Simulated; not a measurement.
# Mg7S8, PBE: a self-consistent calculation at fixed positions

Program: an electronic-structure code (development build), plane waves with its own PAW datasets. The cell is a crystal's, with a point defect. It was generated, and needn't be a real material.

## Input

Lengths are in Å, energies in eV and positions fractional. Keys for the starting density, mixing and convergence are left out.

```yaml
crystal:
  lattice:
    - [0.0, 5.15779119, 5.15779119]
    - [5.15779119, 0.0, 5.15779119]
    - [5.15779119, 5.15779119, 0.0]
  atoms:
    - { symbol: Mg, position: [0.0, 0.0, 0.5] }
    - { symbol: Mg, position: [0.0, 0.5, 0.0] }
    - { symbol: Mg, position: [0.0, 0.5, 0.5] }
    - { symbol: Mg, position: [0.5, 0.0, 0.0] }
    - { symbol: Mg, position: [0.5, 0.0, 0.5] }
    - { symbol: Mg, position: [0.5, 0.5, 0.0] }
    - { symbol: Mg, position: [0.5, 0.5, 0.5] }
    - { symbol: S, position: [0.25, 0.25, 0.25] }
    - { symbol: S, position: [0.25, 0.25, 0.75], spin: 0.1667 }
    - { symbol: S, position: [0.25, 0.75, 0.25], spin: 0.1667 }
    - { symbol: S, position: [0.25, 0.75, 0.75], spin: 0.1667 }
    - { symbol: S, position: [0.75, 0.25, 0.25], spin: 0.1667 }
    - { symbol: S, position: [0.75, 0.25, 0.75], spin: 0.1667 }
    - { symbol: S, position: [0.75, 0.75, 0.25], spin: 0.1667 }
    - { symbol: S, position: [0.75, 0.75, 0.75] }
kpoints:
  mp_grid: { grid: [3, 3, 3], shift: [0.0, 0.0, 0.0] }
magnetization:
  spin_polarized: true
scf:
  occupations: { method: fermi_dirac, width: 0.0146 }
hamiltonian:
  pseudopotentials: { kind: paw }
  xc: pbe
basis:
  ecutwfc: 420
total_charge: -1
```

## Result

- Free energy: -20694.9650 eV per cell, -1379.6643 eV per atom (its zero depends on the PAW datasets)
- Energy extrapolated to zero smearing: -20694.9589 eV per cell
- Valence electrons: 119
- k-points at the start of the run: 4
- Spin: collinear
- Total spin moment of the cell: about 0.8 μB

Electrons near each atom are the smooth valence density's integral over a sphere (radii in Å: Mg 1.40, S 1.32). The spheres may overlap, only waves up to 11 Å⁻¹ are summed, and the values aren't ionic charges. The spin moments are the program's own, from other spheres that don't overlap.

| Atom | Electrons | Spin moment, μB |
|---|---|---|
| Mg 1 | 9.03 | 0.00 |
| Mg 2 | 9.03 | 0.00 |
| Mg 3 | 9.03 | 0.00 |
| Mg 4 | 9.03 | 0.00 |
| Mg 5 | 9.03 | 0.00 |
| Mg 6 | 9.03 | 0.00 |
| Mg 7 | 9.10 | 0.01 |
| S 8 | 5.53 | 0.02 |
| S 9 | 5.44 | 0.10 |
| S 10 | 5.44 | 0.10 |
| S 11 | 5.44 | 0.10 |
| S 12 | 5.44 | 0.10 |
| S 13 | 5.44 | 0.10 |
| S 14 | 5.44 | 0.10 |
| S 15 | 5.53 | 0.02 |

Long-wave Fourier components of the smooth valence density, as its integral over the cell times exp(-iG·r), in electrons:

| h k l | d, Å | Re | Im |
|---|---|---|---|
| 0 1 0 | 5.956 | -8.82 | 0.00 |
| 1 0 0 | 5.956 | -8.82 | 0.00 |
| 1 1 1 | 5.956 | -8.82 | 0.00 |
| 0 0 1 | 5.956 | -8.82 | 0.00 |
| 0 1 1 | 5.158 | -8.35 | 0.00 |
| 1 0 1 | 5.158 | -8.35 | 0.00 |
| 1 1 0 | 5.158 | -8.35 | 0.00 |
| 0 1 -1 | 3.647 | -7.55 | 0.00 |
| 1 0 -1 | 3.647 | -7.55 | 0.00 |
| 1 1 2 | 3.647 | -7.55 | 0.00 |
| 1 2 1 | 3.647 | -7.55 | 0.00 |
| 1 -1 0 | 3.647 | -7.55 | 0.00 |
| 2 1 1 | 3.647 | -7.55 | 0.00 |
| 0 1 2 | 3.110 | -7.14 | 0.00 |

This state isn't known to be the ground state.
